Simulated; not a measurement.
# O8Ba4V4, PBE +U: a self-consistent calculation at fixed positions

Program: an electronic-structure code (development build), plane waves with its own PAW datasets. The cell is a known structure type with other elements put in, at an estimated volume. It was generated, and needn't be a real material.

## Input

Lengths are in Å, energies in eV and positions fractional. Keys for the starting density, mixing and convergence are left out.

```yaml
crystal:
  lattice:
    - [2.94007281, 4.71129377, 0.0]
    - [2.94007281, -4.71129377, 0.0]
    - [0.0, 0.0, -9.75068737]
  atoms:
    - { symbol: O, position: [0.33, 0.17, 0.375] }
    - { symbol: O, position: [0.33, 0.17, 0.875] }
    - { symbol: O, position: [0.67, 0.83, 0.125] }
    - { symbol: O, position: [0.67, 0.83, 0.625] }
    - { symbol: O, position: [0.17, 0.33, 0.125] }
    - { symbol: O, position: [0.17, 0.33, 0.625] }
    - { symbol: O, position: [0.83, 0.67, 0.375] }
    - { symbol: O, position: [0.83, 0.67, 0.875] }
    - { symbol: Ba, position: [0.345, 0.655, 0.375] }
    - { symbol: Ba, position: [0.345, 0.655, 0.875] }
    - { symbol: Ba, position: [0.655, 0.345, 0.125] }
    - { symbol: Ba, position: [0.655, 0.345, 0.625] }
    - { symbol: V, position: [0.0, 0.0, 0.0], spin: 2.0 }
    - { symbol: V, position: [0.0, 0.0, 0.5], spin: -2.0 }
    - { symbol: V, position: [0.0, 0.0, 0.25], spin: 2.0 }
    - { symbol: V, position: [0.0, 0.0, 0.75], spin: -2.0 }
kpoints:
  mp_grid: { grid: [4, 4, 2], shift: [0.5, 0.5, 0.0] }
magnetization:
  spin_polarized: true
scf:
  occupations: { method: fermi_dirac }
hamiltonian:
  pseudopotentials: { kind: paw }
  xc: pbe
  hubbard: { projectors: atomic, sites: [{ species: V, l: d, u_eff: 3.77 }] }
basis:
  ecutwfc: 420
```

## Result

- Free energy: -39989.2227 eV per cell, -2499.3264 eV per atom (its zero depends on the PAW datasets)
- Energy extrapolated to zero smearing: -39989.2207 eV per cell
- Valence electrons: 140
- k-points at the start of the run: 16 (the crystal's symmetry wasn't imposed)
- Spin: collinear
- Total spin moment of the cell: about 0.0 μB

Electrons near each atom are the smooth valence density's integral over a sphere (radii in Å: O 0.95, Ba 1.40, V 1.40). The spheres may overlap, only waves up to 11 Å⁻¹ are summed, and the values aren't ionic charges. The spin moments are the program's own, from other spheres that don't overlap.

| Atom | Electrons | Spin moment, μB |
|---|---|---|
| O 1 | 5.66 | 0.00 |
| O 2 | 5.66 | 0.00 |
| O 3 | 5.66 | 0.00 |
| O 4 | 5.66 | 0.00 |
| O 5 | 5.66 | 0.00 |
| O 6 | 5.66 | 0.00 |
| O 7 | 5.66 | 0.00 |
| O 8 | 5.66 | 0.00 |
| Ba 9 | 7.40 | 0.00 |
| Ba 10 | 7.40 | 0.00 |
| Ba 11 | 7.40 | 0.00 |
| Ba 12 | 7.40 | 0.00 |
| V 13 | 12.61 | -1.81 |
| V 14 | 12.61 | -1.81 |
| V 15 | 12.61 | 1.81 |
| V 16 | 12.61 | 1.81 |

Long-wave Fourier components of the smooth valence density, as its integral over the cell times exp(-iG·r), in electrons:

| h k l | d, Å | Re | Im |
|---|---|---|---|
| 1 0 0 | 4.989 | 28.4 | 0.00 |
| 0 1 0 | 4.989 | 28.4 | 0.00 |
| 1 -1 0 | 4.711 | 56.7 | 0.00 |
| 1 0 2 | 3.487 | 14.5 | 0.00 |
| 1 0 -2 | 3.487 | -14.5 | 0.00 |
| 0 1 2 | 3.487 | -14.5 | 0.00 |
| 0 1 -2 | 3.487 | 14.5 | 0.00 |
| 1 -1 2 | 3.388 | 17.2 | 0.00 |
| 1 -1 -2 | 3.388 | -17.2 | 0.00 |
| 1 1 0 | 2.940 | 10.4 | 0.00 |
| 2 -1 0 | 2.770 | 43.2 | 0.00 |
| 1 -2 0 | 2.770 | 43.2 | 0.00 |
| 2 0 0 | 2.494 | 9.01 | 0.00 |
| 0 2 0 | 2.494 | 9.01 | 0.00 |

This state isn't known to be the ground state.
